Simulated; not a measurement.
# PEr, r2SCAN: a self-consistent calculation at fixed positions

Program: an electronic-structure code (development build), plane waves with its own PAW datasets. The cell is a known structure type with other elements put in, then strained and with its atoms displaced. It was generated, and needn't be a real material.

## Input

Lengths are in Å, energies in eV and positions fractional. Keys for the starting density, mixing and convergence are left out.

```yaml
crystal:
  lattice:
    - [0.011112, 2.817253, 2.847529]
    - [2.81929, 0.046637, 2.812004]
    - [2.878238, 2.840676, -0.012311]
  atoms:
    - { symbol: P, position: [0.476323, 0.524981, 0.500476] }
    - { symbol: Er, position: [0.007542, 0.973649, 0.978036] }
kpoints:
  mp_grid: { grid: [6, 6, 5], shift: [0.5, 0.5, 0.0] }
magnetization:
  spin_polarized: false
scf:
  occupations: { method: gaussian, width: 0.0913 }
  lower_state_search: standard
hamiltonian:
  pseudopotentials: { kind: paw }
  xc: r2scan
basis:
  ecutwfc: 500
```

## Result

- Free energy: -12858.5928 eV per cell, -6429.2964 eV per atom (its zero depends on the PAW datasets)
- Energy extrapolated to zero smearing: -12858.5430 eV per cell
- Valence electrons: 27
- k-points at the start of the run: 90
- Spin: not polarised

Electrons near each atom are the smooth valence density's integral over a sphere (radii in Å: P 1.39, Er 1.40). The spheres may overlap, only waves up to 11 Å⁻¹ are summed, and the values aren't ionic charges.

| Atom | Electrons |
|---|---|
| P 1 | 4.62 |
| Er 2 | 19.96 |

Long-wave Fourier components of the smooth valence density, as the integral over the cell of the density times exp(-iG·r), in electrons:

| h k l | d, Å | Re | Im |
|---|---|---|---|
| 0 0 1 | 3.302 | 13.0 | 2.13 |
| 1 1 1 | 3.283 | 12.6 | 3.93 |
| 1 0 0 | 3.265 | 13.1 | -1.06 |
| 0 1 0 | 3.211 | 12.8 | 2.85 |
| 0 1 1 | 2.842 | 14.9 | 3.89 |
| 1 1 0 | 2.836 | 15.5 | 1.63 |
| 1 0 1 | 2.805 | 15.3 | 1.48 |
| 1 0 -1 | 2.025 | 10.5 | -1.86 |
| 1 1 2 | 2.022 | 9.84 | 3.96 |
| 2 1 1 | 2.003 | 10.3 | 2.16 |
| 1 2 1 | 1.990 | 9.53 | 4.11 |
| 0 1 -1 | 1.986 | 10.4 | 0.23 |
| 1 -1 0 | 1.972 | 10.0 | -2.05 |
| 0 1 2 | 1.730 | 7.77 | 3.62 |

This state isn't known to be the ground state. Spin polarisation was switched off, and a magnetic state may lie much lower.
